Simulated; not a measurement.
# Sc3Se3Sn3, a composed functional: a self-consistent calculation at fixed positions

Program: an electronic-structure code (development build), plane waves with its own PAW datasets. The cell is a known structure type with other elements put in, then strained and with its atoms displaced. It was generated, and needn't be a real material.

## Input

Lengths are in Å, energies in eV and positions fractional. Keys for the starting density, mixing and convergence are left out.

```yaml
crystal:
  lattice:
    - [3.784306, 6.417667, -0.028548]
    - [-3.50071, 6.253933, 0.088167]
    - [-0.071509, 0.021089, 4.467974]
  atoms:
    - { symbol: Sc, position: [0.596843, 0.402681, 0.496776] }
    - { symbol: Sc, position: [0.44026, 0.985089, 0.511068] }
    - { symbol: Sc, position: [0.003845, 0.578679, 0.543423] }
    - { symbol: Se, position: [0.268802, 0.743136, 0.005026] }
    - { symbol: Se, position: [0.761532, 0.990923, 0.073923] }
    - { symbol: Se, position: [0.000399, 0.207353, 0.009372] }
    - { symbol: Sn, position: [0.661346, 0.688416, 0.992397] }
    - { symbol: Sn, position: [0.329741, 0.332814, 0.019201] }
    - { symbol: Sn, position: [0.98044, 0.987556, 0.492458] }
kpoints:
  mp_grid: { grid: [3, 3, 4], shift: [0.5, 0.5, 0.0] }
magnetization:
  spin_polarized: false
scf:
  occupations: { method: cold, width: 0.2522 }
  lower_state_search: "off"
hamiltonian:
  pseudopotentials: { kind: paw }
  xc: { exchange: { b88: 0.38, rpbe: 0.62 }, correlation: pbe }
basis:
  ecutwfc: 420
```

## Result

- Free energy: -40964.2304 eV per cell, -4551.5812 eV per atom (its zero depends on the PAW datasets)
- Energy extrapolated to zero smearing: -40964.2217 eV per cell
- Valence electrons: 123
- k-points at the start of the run: 19
- Spin: not polarised

Electrons near each atom are the smooth valence density's integral over a sphere (radii in Å: Sc 1.40, Se 1.40, Sn 1.40). The spheres may overlap, only waves up to 11 Å⁻¹ are summed, and the values aren't ionic charges.

| Atom | Electrons |
|---|---|
| Sc 1 | 9.38 |
| Sc 2 | 9.41 |
| Sc 3 | 9.40 |
| Se 4 | 14.98 |
| Se 5 | 15.14 |
| Se 6 | 14.98 |
| Sn 7 | 12.41 |
| Sn 8 | 12.33 |
| Sn 9 | 12.48 |

Long-wave Fourier components of the smooth valence density, as its integral over the cell times exp(-iG·r), in electrons:

| h k l | d, Å | Re | Im |
|---|---|---|---|
| 1 0 0 | 6.436 | 6.55 | 2.89 |
| 1 1 0 | 6.331 | 9.68 | 2.82 |
| 0 1 0 | 6.190 | 12.5 | 2.92 |
| 0 0 1 | 4.466 | 24.5 | -5.77 |
| 2 1 0 | 3.724 | 9.62 | -6.35 |
| 1 0 -1 | 3.710 | -5.82 | -4.56 |
| 0 1 1 | 3.679 | -1.78 | -5.69 |
| 1 1 1 | 3.668 | 6.33 | -6.68 |
| 1 -1 0 | 3.638 | 10.2 | 15.8 |
| 1 1 -1 | 3.631 | -4.45 | -0.50 |
| 1 0 1 | 3.630 | 2.36 | -3.56 |
| 1 2 0 | 3.582 | 8.91 | 4.49 |
| 0 1 -1 | 3.567 | 3.20 | 7.70 |
| 2 0 0 | 3.218 | 2.80 | 3.89 |

This state isn't known to be the ground state.
